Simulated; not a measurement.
# Au3BCe, r2SCAN: a self-consistent calculation at fixed positions

Program: an electronic-structure code (development build), plane waves with its own PAW datasets. The cell is a known structure type with other elements put in, then strained and with its atoms displaced. It was generated, and needn't be a real material.

## Input

Lengths are in Å, energies in eV and positions fractional. Keys for the starting density, mixing and convergence are left out.

```yaml
crystal:
  lattice:
    - [4.213177, -0.10721, 0.070158]
    - [-0.10721, 4.258248, 0.075239]
    - [0.088925, 0.095366, 5.297866]
  atoms:
    - { symbol: Au, position: [0.492554, 0.493484, 0.08845] }
    - { symbol: B, position: [0.509697, 0.4879, 0.698108] }
    - { symbol: Au, position: [0.001663, 0.485475, 0.521795] }
    - { symbol: Au, position: [0.480112, 0.000215, 0.539804] }
    - { symbol: Ce, position: [0.985797, 0.001516, 0.993963] }
kpoints:
  mp_grid: { grid: [4, 4, 4], shift: [0.0, 0.0, 0.0] }
magnetization:
  spin_polarized: false
scf:
  occupations: { method: fermi_dirac }
  lower_state_search: standard
hamiltonian:
  pseudopotentials: { kind: paw }
  xc: r2scan
basis:
  ecutwfc: 500
```

## Result

- Free energy: -46237.7456 eV per cell, -9247.5491 eV per atom (its zero depends on the PAW datasets)
- Energy extrapolated to zero smearing: -46237.6109 eV per cell
- Valence electrons: 72
- k-points at the start of the run: 36
- Spin: not polarised

Electrons near each atom are the smooth valence density's integral over a sphere (radii in Å: Au 1.40, B 1.15, Ce 1.40). The spheres may overlap, only waves up to 11 Å⁻¹ are summed, and the values aren't ionic charges.

| Atom | Electrons |
|---|---|
| Au 1 | 18.07 |
| B 2 | 2.84 |
| Au 3 | 17.96 |
| Au 4 | 17.96 |
| Ce 5 | 9.26 |

Long-wave Fourier components of the smooth valence density, as its integral over the cell times exp(-iG·r), in electrons:

| h k l | d, Å | Re | Im |
|---|---|---|---|
| 0 0 1 | 5.293 | -10.2 | 0.26 |
| 0 1 0 | 4.252 | -9.61 | -2.20 |
| 1 0 0 | 4.207 | -9.54 | -1.92 |
| 0 1 1 | 3.376 | -4.84 | 7.65 |
| 1 0 1 | 3.351 | -5.48 | 5.67 |
| 0 1 -1 | 3.257 | -4.88 | -6.10 |
| 1 0 -1 | 3.239 | -5.46 | -2.42 |
| 1 -1 0 | 3.071 | -5.86 | 0.04 |
| 1 1 0 | 2.917 | -5.86 | -1.02 |
| 1 -1 -1 | 2.658 | 32.0 | 8.97 |
| 1 -1 1 | 2.655 | 32.6 | -7.59 |
| 0 0 2 | 2.647 | 26.4 | -17.4 |
| 1 1 1 | 2.610 | 32.5 | -5.07 |
| 1 1 -1 | 2.503 | 29.2 | 10.7 |

This state isn't known to be the ground state.
